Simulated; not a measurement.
# Ge2Fe4Sn8, r2SCAN: a self-consistent calculation at fixed positions

Program: an electronic-structure code (development build), plane waves with its own PAW datasets. The cell is a known structure type with other elements put in, then strained and with its atoms displaced. It was generated, and needn't be a real material.

## Input

Lengths are in Å, energies in eV and positions fractional. Keys for the starting density, mixing and convergence are left out.

```yaml
crystal:
  lattice:
    - [0.067322, 5.205846, 5.321145]
    - [5.428933, -0.020744, 5.409212]
    - [5.328788, 5.193767, 0.079402]
  atoms:
    - { symbol: Ge, position: [0.115425, 0.143252, 0.122913] }
    - { symbol: Ge, position: [0.861588, 0.875901, 0.891041] }
    - { symbol: Fe, position: [0.48933, 0.549552, 0.482202] }
    - { symbol: Fe, position: [0.990162, 0.492266, 0.516107] }
    - { symbol: Fe, position: [0.485015, 0.508449, 0.999447] }
    - { symbol: Fe, position: [0.536948, 0.014448, 0.470058] }
    - { symbol: Sn, position: [0.230569, 0.239517, 0.247323] }
    - { symbol: Sn, position: [0.20307, 0.754083, 0.736493] }
    - { symbol: Sn, position: [0.210262, 0.240139, 0.787325] }
    - { symbol: Sn, position: [0.729827, 0.287421, 0.73903] }
    - { symbol: Sn, position: [0.770683, 0.182702, 0.300982] }
    - { symbol: Sn, position: [0.774785, 0.768066, 0.731603] }
    - { symbol: Sn, position: [0.26419, 0.742442, 0.269861] }
    - { symbol: Sn, position: [0.732135, 0.729768, 0.24985] }
kpoints:
  mp_grid: { grid: [3, 3, 3], shift: [0.0, 0.5, 0.0] }
magnetization:
  spin_polarized: false
scf:
  occupations: { method: gaussian, width: 0.0168 }
  lower_state_search: "off"
hamiltonian:
  pseudopotentials: { kind: paw }
  xc: r2scan
basis:
  ecutwfc: 500
```

## Result

- Free energy: -74835.8861 eV per cell, -5345.4204 eV per atom (its zero depends on the PAW datasets)
- Energy extrapolated to zero smearing: -74835.8847 eV per cell
- Valence electrons: 204
- k-points at the start of the run: 14
- Spin: not polarised

Electrons near each atom are the smooth valence density's integral over a sphere (radii in Å: Ge 1.40, Fe 1.40, Sn 1.40). The spheres may overlap, only waves up to 11 Å⁻¹ are summed, and the values aren't ionic charges.

| Atom | Electrons |
|---|---|
| Ge 1 | 14.68 |
| Ge 2 | 14.27 |
| Fe 3 | 16.09 |
| Fe 4 | 15.64 |
| Fe 5 | 15.36 |
| Fe 6 | 15.80 |
| Sn 7 | 12.63 |
| Sn 8 | 12.64 |
| Sn 9 | 12.66 |
| Sn 10 | 12.40 |
| Sn 11 | 12.76 |
| Sn 12 | 12.55 |
| Sn 13 | 12.48 |
| Sn 14 | 12.69 |

Long-wave Fourier components of the smooth valence density, as its integral over the cell times exp(-iG·r), in electrons:

| h k l | d, Å | Re | Im |
|---|---|---|---|
| 0 1 0 | 6.190 | -8.69 | 3.50 |
| 1 1 1 | 6.157 | -0.81 | 0.34 |
| 1 0 0 | 6.057 | -4.03 | 3.83 |
| 0 0 1 | 6.039 | -15.7 | -3.47 |
| 0 1 1 | 5.343 | -0.40 | -10.4 |
| 1 1 0 | 5.324 | -0.74 | -0.60 |
| 1 0 1 | 5.210 | -0.44 | 0.93 |
| 1 2 1 | 3.832 | -22.4 | -22.8 |
| 1 -1 0 | 3.742 | 23.0 | 13.0 |
| 0 1 -1 | 3.726 | 19.1 | 1.52 |
| 2 1 1 | 3.721 | -22.2 | 1.71 |
| 1 1 2 | 3.719 | -20.3 | 6.76 |
| 1 0 -1 | 3.713 | 21.8 | -16.6 |
| 0 2 1 | 3.247 | -50.2 | 6.46 |

This state isn't known to be the ground state.
